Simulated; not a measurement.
# Ba4As4Zn2, a composed functional: a self-consistent calculation at fixed positions

Program: an electronic-structure code (development build), plane waves with its own PAW datasets. The cell matches entry 4315625 of the Crystallography Open Database, at 1.031 times its volume per atom.

## Input

Lengths are in Å, energies in eV and positions fractional. Keys for the starting density, mixing and convergence are left out.

```yaml
crystal:
  lattice:
    - [0.0, 0.0, 6.608738]
    - [6.76888, -3.474614, 3.304369]
    - [6.76888, 3.474614, -3.304369]
  atoms:
    - { symbol: Ba, position: [0.30525, 0.05533, 0.66583] }
    - { symbol: Ba, position: [0.69475, 0.94467, 0.33417] }
    - { symbol: Ba, position: [0.19475, 0.66583, 0.05533] }
    - { symbol: Ba, position: [0.80525, 0.33417, 0.94467] }
    - { symbol: As, position: [0.2974, 0.81087, 0.40567] }
    - { symbol: As, position: [0.7026, 0.18913, 0.59433] }
    - { symbol: As, position: [0.2026, 0.40567, 0.81087] }
    - { symbol: As, position: [0.7974, 0.59433, 0.18913] }
    - { symbol: Zn, position: [0.25, 0.5, 0.5] }
    - { symbol: Zn, position: [0.75, 0.5, 0.5] }
kpoints:
  mp_grid: { grid: [4, 3, 3], shift: [0.0, 0.0, 0.0] }
magnetization:
  spin_polarized: false
scf:
  occupations: { method: fermi_dirac }
  lower_state_search: "off"
hamiltonian:
  pseudopotentials: { kind: paw }
  xc:
    exchange: { pbe: { weight: 1.0, kappa: 0.458, mu: 0.2372 } }
    correlation: { pbe: { weight: 1.0, beta: 0.06 } }
basis:
  ecutwfc: 420
```

## Result

- Free energy: -49899.9597 eV per cell, -4989.9960 eV per atom (its zero depends on the PAW datasets)
- Energy extrapolated to zero smearing: -49899.9546 eV per cell
- Valence electrons: 124
- k-points at the start of the run: 14
- Spin: not polarised

Electrons near each atom are the smooth valence density's integral over a sphere (radii in Å: Ba 1.40, As 1.40, Zn 1.40). The spheres may overlap, only waves up to 11 Å⁻¹ are summed, and the values aren't ionic charges.

| Atom | Electrons |
|---|---|
| Ba 1 | 7.35 |
| Ba 2 | 7.35 |
| Ba 3 | 7.35 |
| Ba 4 | 7.35 |
| As 5 | 14.07 |
| As 6 | 14.07 |
| As 7 | 14.07 |
| As 8 | 14.07 |
| Zn 9 | 11.29 |
| Zn 10 | 11.29 |

Long-wave Fourier components of the smooth valence density, as the integral over the cell of the density times exp(-iG·r), in electrons:

| h k l | d, Å | Re | Im |
|---|---|---|---|
| 0 1 1 | 6.769 | 28.1 | 0.00 |
| 0 1 0 | 6.182 | -27.7 | 0.00 |
| 0 0 1 | 6.182 | -27.7 | 0.00 |
| 1 2 0 | 3.909 | 25.4 | 0.00 |
| 1 -1 -1 | 3.909 | 25.4 | 0.00 |
| 1 0 -2 | 3.909 | -25.4 | 0.00 |
| 1 1 1 | 3.909 | -25.4 | 0.00 |
| 0 2 1 | 3.785 | -18.1 | 0.00 |
| 0 1 2 | 3.785 | -18.1 | 0.00 |
| 0 1 -1 | 3.475 | -32.0 | 0.00 |
| 0 2 2 | 3.384 | -37.6 | 0.00 |
| 2 1 -1 | 3.304 | 41.6 | 0.00 |
| 0 2 0 | 3.091 | 11.9 | 0.00 |
| 0 0 2 | 3.091 | 11.9 | 0.00 |

This state isn't known to be the ground state.
